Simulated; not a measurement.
# Ga4O11La4, a composed functional: a self-consistent calculation at fixed positions

Program: an electronic-structure code (development build), plane waves with its own PAW datasets. The cell is a crystal's, with a point defect. It was generated, and needn't be a real material.

## Input

Lengths are in Å, energies in eV and positions fractional. Keys for the starting density, mixing and convergence are left out.

```yaml
crystal:
  lattice:
    - [2.809025, 1.625169, 4.539383]
    - [-2.827041, 1.630438, 4.548651]
    - [-2.817913, -8.142072, 4.550691]
  atoms:
    - { symbol: Ga, position: [0.995434, 0.001398, 0.016858] }
    - { symbol: Ga, position: [0.487977, 0.008736, 0.499614] }
    - { symbol: Ga, position: [0.752173, 0.51642, 0.242086] }
    - { symbol: Ga, position: [0.235982, 0.493538, 0.753637] }
    - { symbol: O, position: [0.918206, 0.709488, 0.11391] }
    - { symbol: O, position: [0.427316, 0.685213, 0.632891] }
    - { symbol: O, position: [0.602408, 0.792867, 0.354837] }
    - { symbol: O, position: [0.086717, 0.825769, 0.853544] }
    - { symbol: O, position: [0.070937, 0.26175, 0.391383] }
    - { symbol: O, position: [0.59647, 0.268478, 0.892911] }
    - { symbol: O, position: [0.582367, 0.327179, 0.371225] }
    - { symbol: O, position: [0.080787, 0.297809, 0.878287] }
    - { symbol: O, position: [0.889641, 0.206976, 0.152998] }
    - { symbol: O, position: [0.407318, 0.189543, 0.656154] }
    - { symbol: O, position: [0.371579, 0.755977, 0.098407] }
    - { symbol: La, position: [0.380859, 0.247313, 0.122936] }
    - { symbol: La, position: [0.888724, 0.239749, 0.631527] }
    - { symbol: La, position: [0.105334, 0.778599, 0.36693] }
    - { symbol: La, position: [0.62566, 0.736113, 0.880716] }
kpoints:
  mp_grid: { grid: [4, 4, 2], shift: [0.5, 0.5, 0.0] }
magnetization:
  spin_polarized: false
scf:
  occupations: { method: fermi_dirac, width: 0.0161 }
  lower_state_search: "off"
hamiltonian:
  pseudopotentials: { kind: paw }
  xc:
    exchange: { pbe: { weight: 1.0, kappa: 0.653, mu: 0.1144 } }
    correlation: lyp
total_charge: -1
basis:
  ecutwfc: 420
```

## Result

- Free energy: -45622.4112 eV per cell, -2401.1795 eV per atom (its zero depends on the PAW datasets)
- Energy extrapolated to zero smearing: -45622.4092 eV per cell
- Valence electrons: 163
- k-points at the start of the run: 16
- Spin: not polarised

Electrons near each atom are the smooth valence density's integral over a sphere (radii in Å: Ga 1.40, O 0.95, La 1.40). The spheres may overlap, only waves up to 11 Å⁻¹ are summed, and the values aren't ionic charges.

| Atom | Electrons |
|---|---|
| Ga 1 | 13.23 |
| Ga 2 | 12.40 |
| Ga 3 | 13.09 |
| Ga 4 | 12.72 |
| O 5 | 5.74 |
| O 6 | 5.65 |
| O 7 | 5.68 |
| O 8 | 5.68 |
| O 9 | 5.71 |
| O 10 | 5.69 |
| O 11 | 5.66 |
| O 12 | 5.71 |
| O 13 | 5.75 |
| O 14 | 5.68 |
| O 15 | 5.73 |
| La 16 | 8.17 |
| La 17 | 8.18 |
| La 18 | 8.17 |
| La 19 | 8.16 |

Long-wave Fourier components of the smooth valence density, as its integral over the cell times exp(-iG·r), in electrons:

| h k l | d, Å | Re | Im |
|---|---|---|---|
| 0 0 1 | 9.201 | 7.22 | -4.45 |
| 0 1 1 | 4.797 | 4.18 | 3.55 |
| 1 0 0 | 4.783 | -1.53 | -1.90 |
| 1 1 0 | 4.761 | 4.00 | -6.03 |
| 0 1 0 | 4.604 | 0.14 | -5.28 |
| 0 0 2 | 4.600 | -3.19 | 3.01 |
| 1 0 -1 | 4.589 | 0.37 | 6.01 |
| 1 1 1 | 4.544 | -0.25 | 4.18 |
| 0 1 2 | 3.973 | 30.8 | -2.98 |
| 1 1 -1 | 3.970 | 31.3 | 4.64 |
| 1 0 1 | 3.966 | 41.4 | -1.60 |
| 0 1 -1 | 3.663 | -5.37 | 5.36 |
| 1 0 -2 | 3.654 | 1.10 | -3.37 |
| 1 1 2 | 3.619 | -0.79 | -4.38 |

This state isn't known to be the ground state.
